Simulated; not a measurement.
# Ge3Se2Co2La2, PBE with spin-orbit coupling: a self-consistent calculation at fixed positions

Program: an electronic-structure code (development build), plane waves with its own PAW datasets. The cell is a known structure type with other elements put in, at an estimated volume. It was generated, and needn't be a real material.

## Input

Lengths are in Å, energies in eV and positions fractional. Keys for the starting density, mixing and convergence are left out.

```yaml
crystal:
  lattice:
    - [0.0, 4.345392, 0.0]
    - [4.345456, 0.0, 0.0]
    - [2.172728, 2.172696, -9.833521]
  atoms:
    - { symbol: Ge, position: [0.25, 0.75, 0.5] }
    - { symbol: Ge, position: [0.75, 0.25, 0.5] }
    - { symbol: Ge, position: [0.5, 0.5, 0.0] }
    - { symbol: Se, position: [0.09533, 0.09533, 0.80934] }
    - { symbol: Se, position: [0.90467, 0.90467, 0.19066] }
    - { symbol: Co, position: [0.0, 0.5, 0.0] }
    - { symbol: Co, position: [0.5, 0.0, 0.0] }
    - { symbol: La, position: [0.6837, 0.6837, 0.6326] }
    - { symbol: La, position: [0.3163, 0.3163, 0.3674] }
kpoints:
  mp_grid: { grid: [4, 4, 2], shift: [0.5, 0.5, 0.5] }
magnetization:
  noncollinear: true
  spin_orbit: true
scf:
  occupations: { method: fermi_dirac }
hamiltonian:
  pseudopotentials: { kind: paw_fr }
  xc: pbe
basis:
  ecutwfc: 420
```

## Result

- Free energy: -46583.2911 eV per cell, -5175.9212 eV per atom (its zero depends on the PAW datasets)
- Energy extrapolated to zero smearing: -46583.1214 eV per cell
- Valence electrons: 130
- k-points at the start of the run: 16
- Spin: spinor wavefunctions, with every site's spin moment under 0.01 μB

Electrons near each atom are the smooth valence density's integral over a sphere (radii in Å: Ge 1.40, Se 1.40, Co 1.39, La 1.40). The spheres may overlap, only waves up to 11 Å⁻¹ are summed, and the values aren't ionic charges.

| Atom | Electrons |
|---|---|
| Ge 1 | 13.57 |
| Ge 2 | 13.57 |
| Ge 3 | 13.62 |
| Se 4 | 14.76 |
| Se 5 | 14.76 |
| Co 6 | 16.63 |
| Co 7 | 16.64 |
| La 8 | 8.72 |
| La 9 | 8.72 |

Long-wave Fourier components of the smooth valence density, as its integral over the cell times exp(-iG·r), in electrons:

| h k l | d, Å | Re | Im |
|---|---|---|---|
| 0 0 1 | 9.834 | 17.3 | 0.00 |
| 0 0 2 | 4.917 | 44.8 | 0.00 |
| 0 1 0 | 4.243 | 4.92 | 0.00 |
| 0 1 1 | 4.243 | 4.92 | 0.00 |
| 1 0 0 | 4.243 | 4.92 | 0.00 |
| 1 0 1 | 4.243 | 4.92 | 0.00 |
| 0 1 2 | 3.622 | -6.02 | 0.00 |
| 0 1 -1 | 3.622 | -6.02 | 0.00 |
| 1 0 2 | 3.622 | -6.02 | 0.00 |
| 1 0 -1 | 3.622 | -6.02 | 0.00 |
| 0 0 3 | 3.278 | 2.83 | 0.00 |
| 1 1 1 | 3.073 | -5.08 | 0.00 |
| 1 -1 0 | 3.073 | -5.08 | 0.00 |
| 1 1 0 | 2.933 | 6.31 | 0.00 |

A later search on this cell and these settings reached a state 35 meV per atom lower, so the state above isn't the ground state.
